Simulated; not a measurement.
# Mo7Si4C4, r2SCAN: a self-consistent calculation at fixed positions

Program: an electronic-structure code (development build), plane waves with its own PAW datasets. The cell is a known structure type with other elements put in, at an estimated volume. It was generated, and needn't be a real material.

## Input

Lengths are in Å, energies in eV and positions fractional. Keys for the starting density, mixing and convergence are left out.

```yaml
crystal:
  lattice:
    - [0.0, 3.384681, 0.0]
    - [3.318915, 0.0, 0.0]
    - [1.659458, 1.692341, -16.973388]
  atoms:
    - { symbol: Mo, position: [0.64725, 0.64725, 0.7055] }
    - { symbol: Mo, position: [0.35275, 0.35275, 0.2945] }
    - { symbol: Si, position: [0.55782, 0.55782, 0.88436] }
    - { symbol: Si, position: [0.44218, 0.44218, 0.11564] }
    - { symbol: Mo, position: [0.21445, 0.21445, 0.5711] }
    - { symbol: Mo, position: [0.78555, 0.78555, 0.4289] }
    - { symbol: Si, position: [0.52855, 0.02855, 0.9429] }
    - { symbol: Si, position: [0.47145, 0.97145, 0.0571] }
    - { symbol: C, position: [0.14722, 0.14722, 0.70556] }
    - { symbol: C, position: [0.85278, 0.85278, 0.29444] }
    - { symbol: Mo, position: [0.08165, 0.08165, 0.8367] }
    - { symbol: Mo, position: [0.91835, 0.91835, 0.1633] }
    - { symbol: Mo, position: [0.0, 0.5, 0.0] }
    - { symbol: C, position: [0.71519, 0.71519, 0.56962] }
    - { symbol: C, position: [0.28481, 0.28481, 0.43038] }
kpoints:
  mp_grid: { grid: [5, 5, 1], shift: [0.5, 0.5, 0.5] }
magnetization:
  spin_polarized: false
scf:
  occupations: { method: gaussian, width: 0.02 }
  lower_state_search: "off"
hamiltonian:
  pseudopotentials: { kind: paw }
  xc: r2scan
basis:
  ecutwfc: 500
```

## Result

- Free energy: -38322.5841 eV per cell, -2554.8389 eV per atom (its zero depends on the PAW datasets)
- Energy extrapolated to zero smearing: -38322.5827 eV per cell
- Valence electrons: 130
- k-points at the start of the run: 13
- Spin: not polarised

Electrons near each atom are the smooth valence density's integral over a sphere (radii in Å: Mo 1.40, Si 1.40, C 1.06). The spheres may overlap, only waves up to 11 Å⁻¹ are summed, and the values aren't ionic charges.

| Atom | Electrons |
|---|---|
| Mo 1 | 12.40 |
| Mo 2 | 12.40 |
| Si 3 | 4.93 |
| Si 4 | 4.93 |
| Mo 5 | 12.41 |
| Mo 6 | 12.41 |
| Si 7 | 5.47 |
| Si 8 | 5.47 |
| C 9 | 3.71 |
| C 10 | 3.71 |
| Mo 11 | 13.04 |
| Mo 12 | 13.04 |
| Mo 13 | 13.26 |
| C 14 | 3.64 |
| C 15 | 3.64 |

Long-wave Fourier components of the smooth valence density, as its integral over the cell times exp(-iG·r), in electrons:

| h k l | d, Å | Re | Im |
|---|---|---|---|
| 0 0 1 | 16.973 | -0.69 | 0.00 |
| 0 0 2 | 8.487 | -0.30 | 0.00 |
| 0 0 3 | 5.658 | 3.16 | 0.00 |
| 0 0 4 | 4.243 | 0.93 | 0.00 |
| 0 0 5 | 3.395 | 3.77 | 0.00 |
| 1 0 0 | 3.368 | 13.4 | 0.00 |
| 1 0 1 | 3.368 | 13.4 | 0.00 |
| 0 1 0 | 3.303 | 2.08 | 0.00 |
| 0 1 1 | 3.303 | 2.08 | 0.00 |
| 1 0 2 | 3.243 | 8.68 | 0.00 |
| 1 0 -1 | 3.243 | 8.67 | 0.00 |
| 0 1 2 | 3.185 | -3.16 | 0.00 |
| 0 1 -1 | 3.185 | -3.17 | 0.00 |
| 1 0 3 | 3.029 | 4.28 | 0.00 |

This state isn't known to be the ground state.
